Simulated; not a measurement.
# Ba2S4, PBE: a self-consistent calculation at fixed positions

Program: an electronic-structure code (development build), plane waves with its own PAW datasets. The cell matches entry 2106695 of the Crystallography Open Database, at 0.991 times its volume per atom.

## Input

Lengths are in Å, energies in eV and positions fractional. Keys for the starting density, mixing and convergence are left out.

```yaml
crystal:
  lattice:
    - [0.0, 4.722171, 0.0]
    - [4.635924, -2.361086, 0.0]
    - [-0.375251, 2.361086, -7.889815]
  atoms:
    - { symbol: Ba, position: [0.1446, 0.75, 0.75] }
    - { symbol: Ba, position: [0.8554, 0.25, 0.25] }
    - { symbol: S, position: [0.5148, 0.3, 0.9794] }
    - { symbol: S, position: [0.1942, 0.2, 0.5206] }
    - { symbol: S, position: [0.4852, 0.7, 0.0206] }
    - { symbol: S, position: [0.8058, 0.8, 0.4794] }
kpoints:
  mp_grid: { grid: [5, 4, 3], shift: [0.5, 0.5, 0.0] }
magnetization:
  spin_polarized: false
scf:
  occupations: { method: fermi_dirac, width: 0.0332 }
  lower_state_search: "off"
hamiltonian:
  pseudopotentials: { kind: paw }
  xc: pbe
basis:
  ecutwfc: 420
```

## Result

- Free energy: -15516.0350 eV per cell, -2586.0058 eV per atom (its zero depends on the PAW datasets)
- Energy extrapolated to zero smearing: -15516.0350 eV per cell
- Valence electrons: 44
- k-points at the start of the run: 30
- Spin: not polarised

Electrons near each atom are the smooth valence density's integral over a sphere (radii in Å: Ba 1.40, S 1.32). The spheres may overlap, only waves up to 11 Å⁻¹ are summed, and the values aren't ionic charges.

| Atom | Electrons |
|---|---|
| Ba 1 | 7.37 |
| Ba 2 | 7.37 |
| S 3 | 5.41 |
| S 4 | 5.41 |
| S 5 | 5.41 |
| S 6 | 5.41 |

Long-wave Fourier components of the smooth valence density, as its integral over the cell times exp(-iG·r), in electrons:

| h k l | d, Å | Re | Im |
|---|---|---|---|
| 1 -1 1 | 4.087 | 1.51 | 0.00 |
| 1 0 0 | 4.087 | 1.51 | 0.00 |
| 0 1 -1 | 4.079 | 3.94 | 0.00 |
| 1 -1 0 | 4.043 | 1.01 | 0.00 |
| 1 0 1 | 4.043 | -1.01 | 0.00 |
| 0 0 2 | 3.945 | 4.24 | 0.00 |
| 0 1 1 | 3.913 | -12.8 | 0.00 |
| 1 -1 2 | 3.321 | 15.2 | 0.00 |
| 1 0 -1 | 3.321 | -15.2 | 0.00 |
| 1 -1 -1 | 3.251 | -10.1 | 0.00 |
| 1 0 2 | 3.251 | -10.1 | 0.00 |
| 1 -2 1 | 2.566 | -1.94 | 0.00 |
| 1 1 0 | 2.566 | 1.93 | 0.00 |
| 1 -1 3 | 2.551 | -4.18 | 0.00 |

This state isn't known to be the ground state.
